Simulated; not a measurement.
# TbGe2Ag2, PBE: a self-consistent calculation at fixed positions

Program: an electronic-structure code (development build), plane waves with its own PAW datasets. The cell is a known structure type with other elements put in, then strained and with its atoms displaced. It was generated, and needn't be a real material.

## Input

Lengths are in Å, energies in eV and positions fractional. Keys for the starting density, mixing and convergence are left out.

```yaml
crystal:
  lattice:
    - [-0.000447, 4.411765, -0.006365]
    - [4.422489, -0.000447, -0.010508]
    - [2.223078, 2.212963, -5.092823]
  atoms:
    - { symbol: Tb, position: [0.004449, 0.011596, 0.997161] }
    - { symbol: Ge, position: [0.384097, 0.380452, 0.232853] }
    - { symbol: Ge, position: [0.626645, 0.628771, 0.750291] }
    - { symbol: Ag, position: [0.748265, 0.242172, 0.496452] }
    - { symbol: Ag, position: [0.250578, 0.75353, 0.50464] }
kpoints:
  mp_grid: { grid: [5, 5, 4], shift: [0.0, 0.5, 0.0] }
magnetization:
  spin_polarized: false
scf:
  occupations: { method: fermi_dirac }
  lower_state_search: "off"
hamiltonian:
  pseudopotentials: { kind: paw }
  xc: pbe
basis:
  ecutwfc: 420
```

## Result

- Free energy: -33711.4730 eV per cell, -6742.2946 eV per atom (its zero depends on the PAW datasets)
- Energy extrapolated to zero smearing: -33711.0343 eV per cell
- Valence electrons: 85
- k-points at the start of the run: 51
- Spin: not polarised

Electrons near each atom are the smooth valence density's integral over a sphere (radii in Å: Tb 1.40, Ge 1.40, Ag 1.40). The spheres may overlap, only waves up to 11 Å⁻¹ are summed, and the values aren't ionic charges.

| Atom | Electrons |
|---|---|
| Tb 1 | 16.78 |
| Ge 2 | 13.10 |
| Ge 3 | 13.16 |
| Ag 4 | 18.28 |
| Ag 5 | 18.28 |

Long-wave Fourier components of the smooth valence density, as its integral over the cell times exp(-iG·r), in electrons:

| h k l | d, Å | Re | Im |
|---|---|---|---|
| 0 0 1 | 5.084 | -15.7 | 0.46 |
| 0 1 1 | 4.063 | -4.42 | -1.20 |
| 1 0 1 | 4.051 | -1.29 | -0.46 |
| 0 1 0 | 4.048 | -0.84 | -0.56 |
| 1 0 0 | 4.043 | -2.38 | 0.15 |
| 1 -1 0 | 3.124 | 5.76 | 0.70 |
| 1 1 1 | 3.123 | 5.78 | -1.55 |
| 0 1 2 | 2.696 | 24.1 | 0.49 |
| 1 0 2 | 2.692 | 20.9 | 0.93 |
| 0 1 -1 | 2.684 | 22.3 | -1.95 |
| 1 0 -1 | 2.684 | 21.9 | -1.50 |
| 1 1 2 | 2.667 | 34.8 | -0.39 |
| 1 -1 -1 | 2.663 | 34.8 | 0.06 |
| 1 -1 1 | 2.660 | 34.1 | 0.39 |

This state isn't known to be the ground state.
